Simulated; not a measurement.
# N4C8H12, a composed functional: a self-consistent calculation at fixed positions

Program: an electronic-structure code (development build), plane waves with its own PAW datasets. The cell is disordered. It was generated, and needn't be a real material.

## Input

Lengths are in Å, energies in eV and positions fractional. Keys for the starting density, mixing and convergence are left out.

```yaml
crystal:
  lattice:
    - [5.964524, 1.890253, -0.828946]
    - [-4.483806, 5.240282, 0.888555]
    - [0.416557, -1.680755, 6.714393]
  atoms:
    - { symbol: "N", position: [0.739106, 0.288397, 0.897289] }
    - { symbol: "N", position: [0.379909, 0.902936, 0.373067] }
    - { symbol: "N", position: [0.415526, 0.799939, 0.825401] }
    - { symbol: "N", position: [0.085076, 0.198153, 0.872496] }
    - { symbol: C, position: [0.002636, 0.49879, 0.300895] }
    - { symbol: C, position: [0.838978, 0.762137, 0.125675] }
    - { symbol: C, position: [0.977934, 0.542391, 0.678708] }
    - { symbol: C, position: [0.692108, 0.751107, 0.463407] }
    - { symbol: C, position: [0.905712, 0.167914, 0.486072] }
    - { symbol: C, position: [0.382748, 0.601369, 0.126164] }
    - { symbol: C, position: [0.52246, 0.351723, 0.519449] }
    - { symbol: C, position: [0.392979, 0.095426, 0.070543] }
    - { symbol: H, position: [0.170067, 0.942858, 0.755501] }
    - { symbol: H, position: [0.067701, 0.804449, 0.503171] }
    - { symbol: H, position: [0.252332, 0.399865, 0.667186] }
    - { symbol: H, position: [0.607164, 0.438852, 0.229381] }
    - { symbol: H, position: [0.036305, 0.594348, 0.005929] }
    - { symbol: H, position: [0.461342, 0.387549, 0.921499] }
    - { symbol: H, position: [0.727702, 0.991069, 0.71627] }
    - { symbol: H, position: [0.205924, 0.206864, 0.27566] }
    - { symbol: H, position: [0.772751, 0.008506, 0.981844] }
    - { symbol: H, position: [0.441787, 0.070305, 0.67047] }
    - { symbol: H, position: [0.332072, 0.617276, 0.529611] }
    - { symbol: H, position: [0.682619, 0.631875, 0.79365] }
kpoints:
  mp_grid: { grid: [3, 3, 3], shift: [0.0, 0.5, 0.5] }
magnetization:
  spin_polarized: false
scf:
  occupations: { method: fermi_dirac }
  lower_state_search: "off"
hamiltonian:
  pseudopotentials: { kind: paw }
  xc: { exchange: r2scan, correlation: pbesol }
basis:
  ecutwfc: 500
```

## Result

- Free energy: -3664.8765 eV per cell, -152.7032 eV per atom (its zero depends on the PAW datasets)
- Energy extrapolated to zero smearing: -3664.6930 eV per cell
- Valence electrons: 64
- k-points at the start of the run: 14
- Spin: not polarised

Electrons near each atom are the smooth valence density's integral over a sphere (radii in Å: N 1.02, C 1.06, H 0.66). The spheres may overlap, only waves up to 11 Å⁻¹ are summed, and the values aren't ionic charges.

| Atom | Electrons |
|---|---|
| N 1 | 4.11 |
| N 2 | 4.11 |
| N 3 | 4.13 |
| N 4 | 4.11 |
| C 5 | 2.83 |
| C 6 | 2.84 |
| C 7 | 2.84 |
| C 8 | 2.86 |
| C 9 | 2.81 |
| C 10 | 2.82 |
| C 11 | 2.84 |
| C 12 | 2.79 |
| H 13 | 0.40 |
| H 14 | 0.41 |
| H 15 | 0.40 |
| H 16 | 0.41 |
| H 17 | 0.39 |
| H 18 | 0.40 |
| H 19 | 0.38 |
| H 20 | 0.41 |
| H 21 | 0.38 |
| H 22 | 0.38 |
| H 23 | 0.39 |
| H 24 | 0.40 |

Long-wave Fourier components of the smooth valence density, as its integral over the cell times exp(-iG·r), in electrons:

| h k l | d, Å | Re | Im |
|---|---|---|---|
| 0 0 1 | 6.762 | 0.85 | 2.57 |
| 0 1 0 | 6.278 | -1.47 | 0.53 |
| 1 0 0 | 5.667 | -2.75 | -0.01 |
| 1 -1 0 | 5.517 | -6.05 | 1.97 |
| 0 1 -1 | 5.051 | -4.19 | -3.66 |
| 1 0 -1 | 4.846 | 0.79 | -3.05 |
| 1 -1 -1 | 4.370 | 3.20 | 2.02 |
| 0 1 1 | 4.253 | 5.74 | -2.24 |
| 1 -1 1 | 4.185 | -2.19 | -1.87 |
| 1 0 1 | 3.970 | -1.44 | 0.41 |
| 1 1 0 | 3.532 | -2.17 | -7.77 |
| 1 1 -1 | 3.459 | -1.80 | -4.44 |
| 1 -2 0 | 3.424 | 2.18 | 2.24 |
| 0 0 2 | 3.381 | 2.72 | 6.72 |

This state isn't known to be the ground state.
